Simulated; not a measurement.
# CuO2Ca2Br2, PBEsol with spin-orbit coupling: a self-consistent calculation at fixed positions

Program: an electronic-structure code (development build), plane waves with its own PAW datasets. The cell is strained, with displaced atoms. It was generated, and needn't be a real material.

## Input

Lengths are in Å, energies in eV and positions fractional. Keys for the starting density, mixing and convergence are left out.

```yaml
crystal:
  lattice:
    - [0.007035, 3.858227, 0.006386]
    - [3.858886, 0.007035, 0.013311]
    - [1.903309, 1.918405, -8.567493]
  atoms:
    - { symbol: Cu, position: [0.003638, 0.029074, 0.991431], spin: 1, spin_axis: [0.21187, 0.21355, -0.95368] }
    - { symbol: O, position: [0.534834, 0.025075, 0.985249] }
    - { symbol: O, position: [0.980858, 0.536786, 0.000672] }
    - { symbol: Ca, position: [0.386965, 0.405284, 0.176951] }
    - { symbol: Ca, position: [0.603427, 0.608713, 0.813142] }
    - { symbol: Br, position: [0.165987, 0.119723, 0.646581] }
    - { symbol: Br, position: [0.852533, 0.818696, 0.341041] }
kpoints:
  mp_grid: { grid: [5, 5, 2], shift: [0.5, 0.5, 0.5] }
magnetization:
  noncollinear: true
  spin_orbit: true
scf:
  occupations: { method: fermi_dirac }
hamiltonian:
  pseudopotentials: { kind: paw_fr }
  xc: pbesol
basis:
  ecutwfc: 420
```

## Result

- Free energy: -16780.3381 eV per cell, -2397.1912 eV per atom (its zero depends on the PAW datasets)
- Energy extrapolated to zero smearing: -16780.3138 eV per cell
- Valence electrons: 65
- k-points at the start of the run: 50
- Spin: spinor wavefunctions, with every site's spin moment under 0.01 μB

Electrons near each atom are the smooth valence density's integral over a sphere (radii in Å: Cu 1.40, O 0.95, Ca 1.40, Br 1.40). The spheres may overlap, only waves up to 11 Å⁻¹ are summed, and the values aren't ionic charges.

| Atom | Electrons |
|---|---|
| Cu 1 | 19.39 |
| O 2 | 5.69 |
| O 3 | 5.67 |
| Ca 4 | 8.49 |
| Ca 5 | 8.52 |
| Br 6 | 6.11 |
| Br 7 | 6.10 |

Long-wave Fourier components of the smooth valence density, as its integral over the cell times exp(-iG·r), in electrons:

| h k l | d, Å | Re | Im |
|---|---|---|---|
| 0 0 1 | 8.577 | 30.1 | 1.46 |
| 0 0 2 | 4.289 | 14.3 | 1.87 |
| 0 1 0 | 3.770 | 9.63 | -1.10 |
| 1 0 0 | 3.767 | 10.1 | 0.78 |
| 1 0 1 | 3.761 | 6.88 | 0.91 |
| 0 1 1 | 3.759 | 6.74 | -0.39 |
| 0 1 -1 | 3.209 | 10.4 | -4.82 |
| 1 0 -1 | 3.203 | 11.5 | 1.54 |
| 1 0 2 | 3.193 | 8.80 | 1.83 |
| 0 1 2 | 3.188 | 9.76 | -1.56 |
| 0 0 3 | 2.859 | 17.1 | 3.02 |
| 1 1 1 | 2.733 | 20.1 | 0.52 |
| 1 -1 0 | 2.723 | 20.3 | 0.61 |
| 1 1 0 | 2.610 | 6.50 | -1.05 |

This state isn't known to be the ground state.
